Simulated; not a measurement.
# Ga4Te6, PBE: a self-consistent calculation at fixed positions

Program: an electronic-structure code (development build), plane waves with its own PAW datasets. The cell is a known structure type with other elements put in, at an estimated volume. It was generated, and needn't be a real material.

## Input

Lengths are in Å, energies in eV and positions fractional. Keys for the starting density, mixing and convergence are left out.

```yaml
crystal:
  lattice:
    - [0.0, 4.014261, 0.0]
    - [7.162838, -2.00713, 0.0]
    - [0.883586, 0.0, -9.822951]
  atoms:
    - { symbol: Ga, position: [0.61211, 0.22422, 0.55831] }
    - { symbol: Ga, position: [0.38789, 0.77578, 0.44169] }
    - { symbol: Ga, position: [0.20338, 0.40676, 0.85871] }
    - { symbol: Ga, position: [0.79662, 0.59324, 0.14129] }
    - { symbol: Te, position: [0.02929, 0.05858, 0.71286] }
    - { symbol: Te, position: [0.97071, 0.94142, 0.28714] }
    - { symbol: Te, position: [0.77848, 0.55696, 0.66021] }
    - { symbol: Te, position: [0.22152, 0.44304, 0.33979] }
    - { symbol: Te, position: [0.37395, 0.7479, 0.9647] }
    - { symbol: Te, position: [0.62605, 0.2521, 0.0353] }
kpoints:
  mp_grid: { grid: [5, 3, 2], shift: [0.5, 0.0, 0.5] }
magnetization:
  spin_polarized: false
scf:
  occupations: { method: fermi_dirac }
  lower_state_search: "off"
hamiltonian:
  pseudopotentials: { kind: paw }
  xc: pbe
basis:
  ecutwfc: 420
```

## Result

- Free energy: -57012.6517 eV per cell, -5701.2652 eV per atom (its zero depends on the PAW datasets)
- Energy extrapolated to zero smearing: -57012.5632 eV per cell
- Valence electrons: 148
- k-points at the start of the run: 15
- Spin: not polarised

Electrons near each atom are the smooth valence density's integral over a sphere (radii in Å: Ga 1.40, Te 1.40). The spheres may overlap, only waves up to 11 Å⁻¹ are summed, and the values aren't ionic charges.

| Atom | Electrons |
|---|---|
| Ga 1 | 11.82 |
| Ga 2 | 11.82 |
| Ga 3 | 11.83 |
| Ga 4 | 11.83 |
| Te 5 | 14.03 |
| Te 6 | 14.03 |
| Te 7 | 14.07 |
| Te 8 | 14.07 |
| Te 9 | 14.05 |
| Te 10 | 14.05 |

Long-wave Fourier components of the smooth valence density, as the integral over the cell of the density times exp(-iG·r), in electrons:

| h k l | d, Å | Re | Im |
|---|---|---|---|
| 0 0 1 | 9.823 | -1.18 | 0.00 |
| 0 1 0 | 7.134 | -16.6 | 0.00 |
| 0 1 1 | 6.035 | 5.38 | 0.00 |
| 0 1 -1 | 5.541 | -21.5 | 0.00 |
| 0 0 2 | 4.912 | 1.26 | 0.00 |
| 0 1 2 | 4.226 | -13.5 | 0.00 |
| 0 1 -2 | 3.886 | 4.47 | 0.00 |
| 1 0 0 | 3.864 | 0.77 | 0.00 |
| 1 -1 0 | 3.864 | 0.77 | 0.00 |
| 1 0 1 | 3.626 | -4.87 | 0.00 |
| 1 -1 -1 | 3.626 | -4.87 | 0.00 |
| 0 2 0 | 3.567 | -0.38 | 0.00 |
| 1 0 -1 | 3.567 | -3.47 | 0.00 |
| 1 -1 1 | 3.567 | -3.47 | 0.00 |

This state isn't known to be the ground state.
